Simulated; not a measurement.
# Y2F2Tl2, a composed functional: a self-consistent calculation at fixed positions

Program: an electronic-structure code (development build), plane waves with its own PAW datasets. The cell is a known structure type with other elements put in, at an estimated volume. It was generated, and needn't be a real material.

## Input

Lengths are in Å, energies in eV and positions fractional. Keys for the starting density, mixing and convergence are left out.

```yaml
crystal:
  lattice:
    - [4.381319, 0.0, 0.0]
    - [-2.190659, 3.794335, 0.0]
    - [-2.190659, 1.264778, 7.265662]
  atoms:
    - { symbol: "Y", position: [0.2412, 0.7588, 0.7236] }
    - { symbol: "Y", position: [0.7588, 0.2412, 0.2764] }
    - { symbol: F, position: [0.372, 0.628, 0.116] }
    - { symbol: F, position: [0.628, 0.372, 0.884] }
    - { symbol: Tl, position: [0.117, 0.883, 0.351] }
    - { symbol: Tl, position: [0.883, 0.117, 0.649] }
kpoints:
  mp_grid: { grid: [3, 3, 2], shift: [0, 0, 0] }
magnetization:
  spin_polarized: false
scf:
  occupations: { method: fermi_dirac }
hamiltonian:
  pseudopotentials: { kind: paw }
  xc:
    exchange: pbe
    correlation: pbe
    exx: { coeff: 0.393, omega: 0.171 }
basis:
  ecutwfc: 420
```

## Result

The hybrid ran on the mesh above. Its free energy and density were then corrected to a 5×5×3 mesh, by adding the change that a PBE run showed between the two meshes.

- Free energy: -32217.1328 eV per cell, -5369.5221 eV per atom (its zero depends on the PAW datasets)
- Valence electrons: 62
- k-points at the start of the run: 8
- Spin: not polarised

Electrons near each atom are the smooth valence density's integral over a sphere (radii in Å: Y 1.40, F 0.96, Tl 1.40). The spheres may overlap, only waves up to 11 Å⁻¹ are summed, and the values aren't ionic charges.

| Atom | Electrons |
|---|---|
| Y 1 | 9.09 |
| Y 2 | 9.09 |
| F 3 | 6.71 |
| F 4 | 6.71 |
| Tl 5 | 11.85 |
| Tl 6 | 11.85 |

Long-wave Fourier components of the smooth valence density, as its integral over the cell times exp(-iG·r), in electrons:

| h k l | d, Å | Re | Im |
|---|---|---|---|
| 0 0 1 | 7.266 | -6.72 | 0.00 |
| 0 1 0 | 3.738 | 4.97 | 0.00 |
| 1 0 0 | 3.738 | 4.97 | 0.00 |
| 1 -1 -1 | 3.738 | 4.97 | 0.00 |
| 0 0 2 | 3.633 | -15.2 | 0.00 |
| 0 1 1 | 3.583 | -11.1 | 0.00 |
| 1 0 -1 | 3.583 | -11.1 | 0.00 |
| 1 -1 0 | 3.583 | -11.1 | 0.00 |
| 0 1 -1 | 3.114 | -14.8 | 0.00 |
| 1 0 1 | 3.114 | -14.8 | 0.00 |
| 1 -1 -2 | 3.114 | -14.8 | 0.00 |
| 0 1 2 | 2.862 | -1.63 | 0.00 |
| 1 0 -2 | 2.862 | -1.63 | 0.00 |
| 1 -1 1 | 2.862 | -1.63 | 0.00 |

This state isn't known to be the ground state.
